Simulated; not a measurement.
# I4Tl2Ag2, a composed functional: a self-consistent calculation at fixed positions

Program: an electronic-structure code (development build), plane waves with its own PAW datasets. The cell is strained, with displaced atoms. It was generated, and needn't be a real material.

## Input

Lengths are in Å, energies in eV and positions fractional. Keys for the starting density, mixing and convergence are left out.

```yaml
crystal:
  lattice:
    - [-4.102155, 4.230824, 3.823202]
    - [4.06258, -4.159168, 3.702097]
    - [4.002692, 4.059705, -3.745185]
  atoms:
    - { symbol: I, position: [0.683158, 0.170224, 0.841899] }
    - { symbol: I, position: [0.187568, 0.315239, 0.499375] }
    - { symbol: I, position: [0.324109, 0.820749, 0.148833] }
    - { symbol: I, position: [0.824455, 0.697227, 0.508807] }
    - { symbol: Tl, position: [0.265269, 0.26512, 0.027666] }
    - { symbol: Tl, position: [0.731748, 0.736461, 0.990589] }
    - { symbol: Ag, position: [0.252633, 0.767448, 0.527834] }
    - { symbol: Ag, position: [0.732253, 0.234195, 0.492343] }
kpoints:
  mp_grid: { grid: [2, 2, 2], shift: [0, 0, 0] }
magnetization:
  spin_polarized: false
scf:
  occupations: { method: fermi_dirac, width: 0.0278 }
hamiltonian:
  pseudopotentials: { kind: paw }
  xc:
    exchange: pbe
    correlation: pbe
    exx: { coeff: 0.102, omega: 0.306 }
basis:
  ecutwfc: 420
```

## Result

The hybrid ran on the mesh above. Its free energy and density were then corrected to a 3×4×3 mesh, by adding the change that a PBE run showed between the two meshes.

- Free energy: -68137.2872 eV per cell, -8517.1609 eV per atom (its zero depends on the PAW datasets)
- Valence electrons: 132
- k-points at the start of the run: 8
- Spin: not polarised

Electrons near each atom are the smooth valence density's integral over a sphere (radii in Å: I 1.40, Tl 1.40, Ag 1.40). The spheres may overlap, only waves up to 11 Å⁻¹ are summed, and the values aren't ionic charges.

| Atom | Electrons |
|---|---|
| I 1 | 15.17 |
| I 2 | 15.11 |
| I 3 | 15.14 |
| I 4 | 15.11 |
| Tl 5 | 11.15 |
| Tl 6 | 11.15 |
| Ag 7 | 18.04 |
| Ag 8 | 18.05 |

Long-wave Fourier components of the smooth valence density, as its integral over the cell times exp(-iG·r), in electrons:

| h k l | d, Å | Re | Im |
|---|---|---|---|
| 1 -1 0 | 5.850 | -21.1 | 0.05 |
| 0 0 1 | 5.711 | -24.8 | 2.13 |
| 1 0 0 | 5.623 | -4.68 | -0.31 |
| 1 0 -1 | 5.529 | 1.74 | -0.76 |
| 0 1 -1 | 5.519 | -1.57 | -0.09 |
| 0 1 0 | 5.473 | 4.25 | 0.77 |
| 1 -1 1 | 4.144 | 15.9 | -0.35 |
| 1 -1 -1 | 4.032 | 15.5 | 5.28 |
| 1 1 -1 | 3.762 | 2.38 | -5.90 |
| 2 -1 0 | 3.365 | 28.6 | -1.39 |
| 2 -1 -1 | 3.314 | -29.6 | 1.79 |
| 1 -2 1 | 3.308 | 31.7 | -0.22 |
| 1 0 1 | 3.299 | -29.8 | 0.57 |
| 1 -2 0 | 3.269 | -35.4 | -0.21 |

This state isn't known to be the ground state.
